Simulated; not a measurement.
# Ta2S4Sn2, a composed functional: a self-consistent calculation at fixed positions

Program: an electronic-structure code (development build), plane waves with its own PAW datasets. The cell is disordered. It was generated, and needn't be a real material.

## Input

Lengths are in Å, energies in eV and positions fractional. Keys for the starting density, mixing and convergence are left out.

```yaml
crystal:
  lattice:
    - [5.930936, -0.087979, 0.39214]
    - [1.519312, 5.117908, -0.310706]
    - [0.044434, 1.226592, 5.785509]
  atoms:
    - { symbol: Ta, position: [0.527387, 0.544746, 0.306737] }
    - { symbol: Ta, position: [0.031509, 0.539093, 0.121611] }
    - { symbol: S, position: [0.715237, 0.986184, 0.310777] }
    - { symbol: S, position: [0.217289, 0.540693, 0.678704] }
    - { symbol: S, position: [0.1208, 0.98687, 0.263091] }
    - { symbol: S, position: [0.342375, 0.119406, 0.524408] }
    - { symbol: Sn, position: [0.440571, 0.10264, 0.954661] }
    - { symbol: Sn, position: [0.892747, 0.992045, 0.715125] }
kpoints:
  mp_grid: { grid: [3, 4, 3], shift: [0.5, 0.5, 0.0] }
magnetization:
  spin_polarized: false
scf:
  occupations: { method: fermi_dirac }
  lower_state_search: "off"
hamiltonian:
  pseudopotentials: { kind: paw }
  xc: { exchange: pbe, correlation: lda }
basis:
  ecutwfc: 420
```

## Result

- Free energy: -35865.6020 eV per cell, -4483.2002 eV per atom (its zero depends on the PAW datasets)
- Energy extrapolated to zero smearing: -35865.4833 eV per cell
- Valence electrons: 78
- k-points at the start of the run: 18
- Spin: not polarised

Electrons near each atom are the smooth valence density's integral over a sphere (radii in Å: Ta 1.40, S 1.32, Sn 1.40). The spheres may overlap, only waves up to 11 Å⁻¹ are summed, and the values aren't ionic charges.

| Atom | Electrons |
|---|---|
| Ta 1 | 10.81 |
| Ta 2 | 10.85 |
| S 3 | 5.43 |
| S 4 | 5.36 |
| S 5 | 5.42 |
| S 6 | 5.39 |
| Sn 7 | 12.29 |
| Sn 8 | 12.20 |

Long-wave Fourier components of the smooth valence density, as the integral over the cell of the density times exp(-iG·r), in electrons:

| h k l | d, Å | Re | Im |
|---|---|---|---|
| 0 0 1 | 5.850 | 3.72 | -6.52 |
| 1 0 0 | 5.728 | -1.01 | -4.50 |
| 0 1 0 | 5.112 | 8.81 | -2.15 |
| 1 1 0 | 4.425 | -4.08 | 14.2 |
| 1 0 1 | 4.160 | 0.00 | 2.59 |
| 0 1 1 | 4.125 | 4.52 | 12.4 |
| 1 0 -1 | 4.028 | 0.23 | -8.52 |
| 1 1 1 | 3.789 | -24.9 | 3.69 |
| 0 1 -1 | 3.622 | -4.95 | -17.5 |
| 1 -1 0 | 3.402 | 3.30 | -1.40 |
| 1 1 -1 | 3.316 | -4.48 | 2.21 |
| 1 -1 -1 | 3.031 | -8.86 | -8.66 |
| 0 0 2 | 2.925 | -8.53 | -2.02 |
| 2 0 0 | 2.864 | 13.4 | 6.43 |

This state isn't known to be the ground state.
